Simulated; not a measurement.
# La2TeO2, a composed functional: a self-consistent calculation at fixed positions

Program: an electronic-structure code (development build), plane waves with its own PAW datasets. The cell is a crystal's, with a point defect. It was generated, and needn't be a real material.

## Input

Lengths are in Å, energies in eV and positions fractional. Keys for the starting density, mixing and convergence are left out.

```yaml
crystal:
  lattice:
    - [0.010634, 4.005474, -0.006993]
    - [4.009644, 0.010634, 0.010614]
    - [1.993262, 2.019174, -6.439903]
  atoms:
    - { symbol: La, position: [0.308767, 0.364496, 0.304595] }
    - { symbol: Te, position: [0.650831, 0.653995, 0.722876] }
    - { symbol: O, position: [0.718543, 0.268084, 0.519155] }
    - { symbol: O, position: [0.2511, 0.777766, 0.535804] }
    - { symbol: La, position: [0.985807, 0.052599, 0.98943] }
kpoints:
  mp_grid: { grid: [3, 3, 2], shift: [0, 0, 0] }
magnetization:
  spin_polarized: false
scf:
  occupations: { method: fermi_dirac }
hamiltonian:
  pseudopotentials: { kind: paw }
  xc: { exchange: pbe, correlation: pbe, exx: { coeff: 0.258 } }
basis:
  ecutwfc: 420
```

## Result

The hybrid ran on the mesh above. Its free energy and density were then corrected to a 5×5×3 mesh, by adding the change that a PBE run showed between the two meshes.

- Free energy: -20624.2677 eV per cell, -4124.8535 eV per atom (its zero depends on the PAW datasets)
- Valence electrons: 50
- k-points at the start of the run: 10
- Spin: not polarised

Electrons near each atom are the smooth valence density's integral over a sphere (radii in Å: La 1.40, Te 1.40, O 0.95). The spheres may overlap, only waves up to 11 Å⁻¹ are summed, and the values aren't ionic charges.

| Atom | Electrons |
|---|---|
| La 1 | 8.27 |
| Te 2 | 14.00 |
| O 3 | 5.62 |
| O 4 | 5.61 |
| La 5 | 8.29 |

Long-wave Fourier components of the smooth valence density, as the integral over the cell of the density times exp(-iG·r), in electrons:

| h k l | d, Å | Re | Im |
|---|---|---|---|
| 0 0 1 | 6.442 | -7.90 | 8.36 |
| 0 1 0 | 3.834 | -4.58 | 3.07 |
| 1 0 1 | 3.829 | -5.14 | -3.52 |
| 0 1 1 | 3.823 | -6.23 | -4.02 |
| 1 0 0 | 3.821 | -4.12 | 4.23 |
| 0 0 2 | 3.221 | 0.73 | -2.60 |
| 0 1 -1 | 2.938 | 15.5 | 1.06 |
| 1 0 2 | 2.934 | 12.7 | -2.18 |
| 1 0 -1 | 2.924 | 16.2 | 4.17 |
| 0 1 2 | 2.923 | 15.9 | -6.14 |
| 1 1 1 | 2.841 | 7.36 | 0.27 |
| 1 -1 0 | 2.826 | 6.82 | 0.74 |
| 1 1 0 | 2.601 | 6.77 | -6.05 |
| 1 1 2 | 2.598 | 9.72 | 1.82 |

This state isn't known to be the ground state.
